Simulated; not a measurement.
# Zr6In2, HSE06: a self-consistent calculation at fixed positions

Program: an electronic-structure code (development build), plane waves with its own PAW datasets. The cell is strained, with displaced atoms. It was generated, and needn't be a real material.

## Input

Lengths are in Å, energies in eV and positions fractional. Keys for the starting density, mixing and convergence are left out.

```yaml
crystal:
  lattice:
    - [4.51712, 0.143406, -4.39839]
    - [0.055751, 4.417317, -0.087655]
    - [4.502261, -0.031904, 4.383532]
  atoms:
    - { symbol: Zr, position: [0.219781, 0.522221, 0.782206] }
    - { symbol: Zr, position: [0.746744, 0.524106, 0.252655] }
    - { symbol: Zr, position: [0.978966, 0.024985, 0.510185] }
    - { symbol: Zr, position: [0.518568, 0.973145, 0.021244] }
    - { symbol: Zr, position: [0.232101, 0.503054, 0.259853] }
    - { symbol: Zr, position: [0.735635, 0.520742, 0.752279] }
    - { symbol: In, position: [0.008325, 0.961435, 0.985017] }
    - { symbol: In, position: [0.491445, 0.018003, 0.492202] }
kpoints:
  mp_grid: { grid: [2, 3, 2], shift: [0, 0, 0] }
magnetization:
  spin_polarized: false
scf:
  occupations: { method: fermi_dirac }
hamiltonian:
  pseudopotentials: { kind: paw }
  xc: hse06
basis:
  ecutwfc: 420
```

## Result

The hybrid ran on the mesh above. Its free energy and density were then corrected to a 3×4×3 mesh, by adding the change that a PBE run showed between the two meshes.

- Free energy: -36320.6260 eV per cell, -4540.0783 eV per atom (its zero depends on the PAW datasets)
- Valence electrons: 98
- k-points at the start of the run: 8
- Spin: not polarised

Electrons near each atom are the smooth valence density's integral over a sphere (radii in Å: Zr 1.40, In 1.40). The spheres may overlap, only waves up to 11 Å⁻¹ are summed, and the values aren't ionic charges.

| Atom | Electrons |
|---|---|
| Zr 1 | 10.10 |
| Zr 2 | 10.12 |
| Zr 3 | 10.07 |
| Zr 4 | 10.10 |
| Zr 5 | 10.05 |
| Zr 6 | 10.11 |
| In 7 | 11.81 |
| In 8 | 11.69 |

Long-wave Fourier components of the smooth valence density, as its integral over the cell times exp(-iG·r), in electrons:

| h k l | d, Å | Re | Im |
|---|---|---|---|
| 1 0 0 | 6.298 | 1.90 | 1.51 |
| 0 0 1 | 6.281 | 1.27 | -0.37 |
| 1 0 1 | 4.509 | 3.16 | 1.85 |
| 0 1 0 | 4.414 | 2.58 | 5.15 |
| 1 0 -1 | 4.388 | 3.43 | -4.42 |
| 1 1 0 | 3.695 | -2.48 | 1.66 |
| 0 1 -1 | 3.630 | -0.57 | 5.59 |
| 0 1 1 | 3.593 | -1.98 | 5.69 |
| 1 -1 0 | 3.539 | -0.74 | -0.12 |
| 1 1 1 | 3.194 | 3.40 | 4.96 |
| 1 1 -1 | 3.176 | 3.42 | -1.48 |
| 2 0 0 | 3.149 | 3.77 | -4.85 |
| 0 0 2 | 3.141 | 3.64 | 3.38 |
| 1 -1 1 | 3.115 | 3.89 | 1.22 |

This state isn't known to be the ground state.
